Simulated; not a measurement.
# Rb2V2O6, PBE +U: a self-consistent calculation at fixed positions

Program: an electronic-structure code (development build), plane waves with its own PAW datasets. The cell is a known structure type with other elements put in, at an estimated volume. It was generated, and needn't be a real material.

## Input

Lengths are in Å, energies in eV and positions fractional. Keys for the starting density, mixing and convergence are left out.

```yaml
crystal:
  lattice:
    - [-3.975476, -2.897538, 2.91894]
    - [0.0, 0.0, 5.83788]
    - [-3.975476, 2.897538, 2.91894]
  atoms:
    - { symbol: Rb, position: [0.0, 0.02736, 0.0] }
    - { symbol: Rb, position: [0.5, 0.52736, 0.5] }
    - { symbol: V, position: [0.25, 0.2557, 0.25] }
    - { symbol: V, position: [0.75, 0.7557, 0.75] }
    - { symbol: O, position: [0.0, 0.5487, 0.0] }
    - { symbol: O, position: [0.5, 0.0487, 0.5] }
    - { symbol: O, position: [0.0089, 0.0492, 0.4911] }
    - { symbol: O, position: [0.5089, 0.5492, 0.9911] }
    - { symbol: O, position: [0.4911, 0.0492, 0.0089] }
    - { symbol: O, position: [0.9911, 0.5492, 0.5089] }
kpoints:
  mp_grid: { grid: [4, 4, 4], shift: [0.5, 0.0, 0.5] }
magnetization:
  spin_polarized: true
scf:
  occupations: { method: gaussian, width: 0.1806 }
hamiltonian:
  pseudopotentials: { kind: paw }
  xc: pbe
  hubbard:
    projectors: all-electron-ortho-atomic
    sites: [{ species: V, l: d, u_eff: 3.62 }, { species: O, l: p, u_eff: 0.0 }]
    v: [{ species: [V, O], l: [d, p], v: 0.73, r_cut: 2.214 }]
basis:
  ecutwfc: 420
```

## Result

- Free energy: -15763.7445 eV per cell, -1576.3745 eV per atom (its zero depends on the PAW datasets)
- Energy extrapolated to zero smearing: -15763.7445 eV per cell
- Valence electrons: 80
- k-points at the start of the run: 17
- Spin: collinear, with every site's spin moment under 0.01 μB

Electrons near each atom are the smooth valence density's integral over a sphere (radii in Å: Rb 1.40, V 1.40, O 0.95). The spheres may overlap, only waves up to 11 Å⁻¹ are summed, and the values aren't ionic charges.

| Atom | Electrons |
|---|---|
| Rb 1 | 7.56 |
| Rb 2 | 7.56 |
| V 3 | 12.76 |
| V 4 | 12.76 |
| O 5 | 5.60 |
| O 6 | 5.60 |
| O 7 | 5.59 |
| O 8 | 5.59 |
| O 9 | 5.59 |
| O 10 | 5.59 |

Long-wave Fourier components of the smooth valence density, as the integral over the cell of the density times exp(-iG·r), in electrons:

| h k l | d, Å | Re | Im |
|---|---|---|---|
| 0 1 1 | 4.113 | -18.2 | 0.61 |
| 1 1 0 | 4.113 | -18.2 | 0.61 |
| 1 0 1 | 3.975 | -17.9 | 0.00 |
| 1 2 1 | 2.919 | 16.4 | 1.50 |
| 1 0 -1 | 2.897 | 15.1 | 0.00 |
| 0 1 -1 | 2.858 | 15.3 | 1.78 |
| 1 1 2 | 2.858 | 15.3 | 1.78 |
| 1 -1 0 | 2.858 | 15.3 | -1.78 |
| 2 1 1 | 2.858 | 15.3 | 1.78 |
| 0 2 0 | 2.353 | 9.74 | -13.8 |
| 2 2 2 | 2.353 | 9.74 | -13.8 |
| 0 0 2 | 2.342 | 14.0 | 0.00 |
| 2 0 0 | 2.342 | 14.0 | 0.00 |
| 0 2 2 | 2.056 | 30.4 | -12.9 |

This state isn't known to be the ground state.
